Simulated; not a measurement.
# Hg2Cs4S4, PBE: a self-consistent calculation at fixed positions

Program: an electronic-structure code (development build), plane waves with its own PAW datasets. The cell is a known structure type with other elements put in, then strained and with its atoms displaced. It was generated, and needn't be a real material.

## Input

Lengths are in Å, energies in eV and positions fractional. Keys for the starting density, mixing and convergence are left out.

```yaml
crystal:
  lattice:
    - [8.13858, 0.062671, -0.124632]
    - [0.079098, 10.597017, -0.081248]
    - [-0.071738, -0.037054, 4.329259]
  atoms:
    - { symbol: Hg, position: [0.495509, 0.500269, 0.994836] }
    - { symbol: Hg, position: [0.013578, 0.994901, 0.984149] }
    - { symbol: Cs, position: [0.382965, 0.827279, 0.51832] }
    - { symbol: Cs, position: [0.610944, 0.16259, 0.500129] }
    - { symbol: Cs, position: [0.905972, 0.676103, 0.535469] }
    - { symbol: Cs, position: [0.104905, 0.334079, 0.506068] }
    - { symbol: S, position: [0.237022, 0.591202, 0.988119] }
    - { symbol: S, position: [0.778255, 0.409072, 0.989053] }
    - { symbol: S, position: [0.734518, 0.90176, 0.010931] }
    - { symbol: S, position: [0.279362, 0.101374, 0.007757] }
kpoints:
  mp_grid: { grid: [3, 2, 4], shift: [0.0, 0.0, 0.0] }
magnetization:
  spin_polarized: false
scf:
  occupations: { method: gaussian, width: 0.1282 }
  lower_state_search: "off"
hamiltonian:
  pseudopotentials: { kind: paw }
  xc: pbe
basis:
  ecutwfc: 420
```

## Result

- Free energy: -53926.4050 eV per cell, -5392.6405 eV per atom (its zero depends on the PAW datasets)
- Energy extrapolated to zero smearing: -53926.4050 eV per cell
- Valence electrons: 100
- k-points at the start of the run: 14
- Spin: not polarised

Electrons near each atom are the smooth valence density's integral over a sphere (radii in Å: Hg 1.40, Cs 1.40, S 1.32). The spheres may overlap, only waves up to 11 Å⁻¹ are summed, and the values aren't ionic charges.

| Atom | Electrons |
|---|---|
| Hg 1 | 18.64 |
| Hg 2 | 18.55 |
| Cs 3 | 6.69 |
| Cs 4 | 6.69 |
| Cs 5 | 6.70 |
| Cs 6 | 6.70 |
| S 7 | 5.33 |
| S 8 | 5.21 |
| S 9 | 5.20 |
| S 10 | 5.22 |

Long-wave Fourier components of the smooth valence density, as its integral over the cell times exp(-iG·r), in electrons:

| h k l | d, Å | Re | Im |
|---|---|---|---|
| 0 1 0 | 10.595 | -0.09 | 1.04 |
| 1 0 0 | 8.135 | 0.68 | -2.69 |
| 1 1 0 | 6.499 | 23.1 | 0.64 |
| 1 -1 0 | 6.407 | 22.4 | -1.26 |
| 0 2 0 | 5.298 | 28.1 | 1.00 |
| 1 2 0 | 4.470 | -5.62 | 0.97 |
| 1 -2 0 | 4.410 | 4.31 | -3.63 |
| 0 0 1 | 4.327 | 27.6 | 4.09 |
| 2 0 0 | 4.067 | 18.7 | -0.44 |
| 0 1 -1 | 4.029 | 0.75 | 0.43 |
| 0 1 1 | 3.984 | -1.77 | 0.18 |
| 1 0 -1 | 3.872 | -0.77 | -2.92 |
| 2 1 0 | 3.816 | -13.5 | -2.67 |
| 2 -1 0 | 3.779 | 12.1 | -3.91 |

This state isn't known to be the ground state.
